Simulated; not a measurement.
# Si4Co2Dy4, PBE: a self-consistent calculation at fixed positions

Program: an electronic-structure code (development build), plane waves with its own PAW datasets. The cell matches entry 1532882 of the Crystallography Open Database, at 1.017 times its volume per atom.

## Input

Lengths are in Å, energies in eV and positions fractional. Keys for the starting density, mixing and convergence are left out.

```yaml
crystal:
  lattice:
    - [0.0, 4.156914, 0.0]
    - [5.226308, -2.078457, 0.0]
    - [-0.389346, 2.078457, -8.776618]
  atoms:
    - { symbol: Si, position: [0.3529, 0.2707, 0.5649] }
    - { symbol: Si, position: [0.6471, 0.7293, 0.4351] }
    - { symbol: Co, position: [0.2729, 0.9194, 0.3736] }
    - { symbol: Co, position: [0.7271, 0.0806, 0.6264] }
    - { symbol: Si, position: [0.4945, 0.8656, 0.8766] }
    - { symbol: Si, position: [0.5055, 0.1344, 0.1234] }
    - { symbol: Dy, position: [0.18806, 0.2695, 0.89338] }
    - { symbol: Dy, position: [0.81194, 0.7305, 0.10662] }
    - { symbol: Dy, position: [0.0003, 0.67333, 0.67273] }
    - { symbol: Dy, position: [0.9997, 0.32667, 0.32727] }
kpoints:
  mp_grid: { grid: [5, 4, 2], shift: [0.0, 0.5, 0.0] }
magnetization:
  spin_polarized: false
scf:
  occupations: { method: fermi_dirac }
  lower_state_search: "off"
hamiltonian:
  pseudopotentials: { kind: paw }
  xc: pbe
basis:
  ecutwfc: 420
```

## Result

- Free energy: -55209.6269 eV per cell, -5520.9627 eV per atom (its zero depends on the PAW datasets)
- Energy extrapolated to zero smearing: -55208.1107 eV per cell
- Valence electrons: 130
- k-points at the start of the run: 20
- Spin: not polarised

Electrons near each atom are the smooth valence density's integral over a sphere (radii in Å: Si 1.40, Co 1.39, Dy 1.40). The spheres may overlap, only waves up to 11 Å⁻¹ are summed, and the values aren't ionic charges.

| Atom | Electrons |
|---|---|
| Si 1 | 3.51 |
| Si 2 | 3.51 |
| Co 3 | 16.81 |
| Co 4 | 16.81 |
| Si 5 | 3.46 |
| Si 6 | 3.46 |
| Dy 7 | 17.96 |
| Dy 8 | 17.96 |
| Dy 9 | 17.99 |
| Dy 10 | 17.99 |

Long-wave Fourier components of the smooth valence density, as its integral over the cell times exp(-iG·r), in electrons:

| h k l | d, Å | Re | Im |
|---|---|---|---|
| 0 0 1 | 8.777 | -12.5 | 0.00 |
| 0 1 0 | 5.221 | 10.1 | 0.00 |
| 0 1 -1 | 4.577 | -15.7 | 0.00 |
| 0 1 1 | 4.402 | -7.15 | 0.00 |
| 0 0 2 | 4.388 | -7.94 | 0.00 |
| 1 0 0 | 3.785 | 30.4 | 0.00 |
| 1 -1 1 | 3.785 | 30.4 | 0.00 |
| 1 0 1 | 3.759 | -4.41 | 0.00 |
| 1 -1 0 | 3.759 | -4.41 | 0.00 |
| 0 1 -2 | 3.435 | -23.5 | 0.00 |
| 0 1 2 | 3.288 | 34.4 | 0.00 |
| 1 0 -1 | 3.248 | -0.16 | 0.00 |
| 1 -1 2 | 3.248 | -0.16 | 0.00 |
| 1 0 2 | 3.199 | 34.6 | 0.00 |

This state isn't known to be the ground state.
